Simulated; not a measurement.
# NaGdS2, r2SCAN +U: a self-consistent calculation at fixed positions

Program: an electronic-structure code (development build), plane waves with its own PAW datasets. The cell is strained, with displaced atoms. It was generated, and needn't be a real material.

## Input

Lengths are in Å, energies in eV and positions fractional. Keys for the starting density, mixing and convergence are left out.

```yaml
crystal:
  lattice:
    - [1.963869, 3.379828, 0.016297]
    - [-1.892015, 3.338343, -0.001693]
    - [-1.886268, 1.112868, 6.391246]
  atoms:
    - { symbol: Na, position: [0.004206, 0.012977, 0.979913], spin: 0.6 }
    - { symbol: Gd, position: [0.498489, 0.041794, 0.510023], spin: -5.0 }
    - { symbol: S, position: [0.239016, 0.552834, 0.721676], spin: 0.6 }
    - { symbol: S, position: [0.762918, 0.474703, 0.278319], spin: 0.6 }
kpoints:
  mp_grid: { grid: [5, 6, 3], shift: [0.0, 0.5, 0.5] }
magnetization:
  spin_polarized: true
scf:
  occupations: { method: methfessel_paxton, width: 0.0111 }
  lower_state_search: "off"
hamiltonian:
  pseudopotentials: { kind: paw }
  xc: r2scan
  hubbard:
    projectors: all-electron-ortho-atomic
    sites: [{ species: Gd, l: f, u_eff: 3.86 }]
basis:
  ecutwfc: 500
```

## Result

- Free energy: -12654.1574 eV per cell, -3163.5394 eV per atom (its zero depends on the PAW datasets)
- Valence electrons: 39
- Spin: collinear
- Total spin moment of the cell: about -7.0 μB

Electrons near each atom are the smooth valence density's integral over a sphere (radii in Å: Na 1.40, Gd 1.40, S 1.32). The spheres may overlap, only waves up to 11 Å⁻¹ are summed, and the values aren't ionic charges. The spin moments are the program's own, from other spheres that don't overlap.

| Atom | Electrons | Spin moment, μB |
|---|---|---|
| Na 1 | 8.32 | 0.00 |
| Gd 2 | 15.86 | -6.95 |
| S 3 | 5.59 | 0.04 |
| S 4 | 5.51 | 0.04 |

Eigenvalues of the Hubbard occupation matrices (spin up; spin down):

- Gd 2 4f: 0.00 0.00 0.00 0.01 0.01 0.01 0.02; 1.00 1.00 1.00 1.00 1.00 1.00 1.00

Long-wave Fourier components of the smooth valence density, as the integral over the cell of the density times exp(-iG·r), in electrons:

| h k l | d, Å | Re | Im |
|---|---|---|---|
| 0 0 1 | 6.398 | -9.12 | 1.96 |
| 1 0 0 | 3.330 | -3.86 | -0.31 |
| 1 1 0 | 3.306 | -2.89 | 1.98 |
| 0 1 1 | 3.262 | -4.06 | 3.90 |
| 0 0 2 | 3.199 | 11.9 | 0.32 |
| 1 1 1 | 3.174 | 11.2 | -2.72 |
| 1 0 -1 | 3.174 | 11.6 | -0.22 |
| 0 1 0 | 3.137 | 11.5 | -2.88 |
| 1 0 1 | 2.774 | 20.6 | 0.09 |
| 1 1 -1 | 2.746 | 19.9 | -3.68 |
| 0 1 2 | 2.719 | 19.5 | -2.89 |
| 1 1 2 | 2.533 | -1.36 | 4.10 |
| 1 0 -2 | 2.522 | -1.70 | -2.88 |
| 0 1 -1 | 2.515 | -1.02 | 0.36 |

This state isn't known to be the ground state.
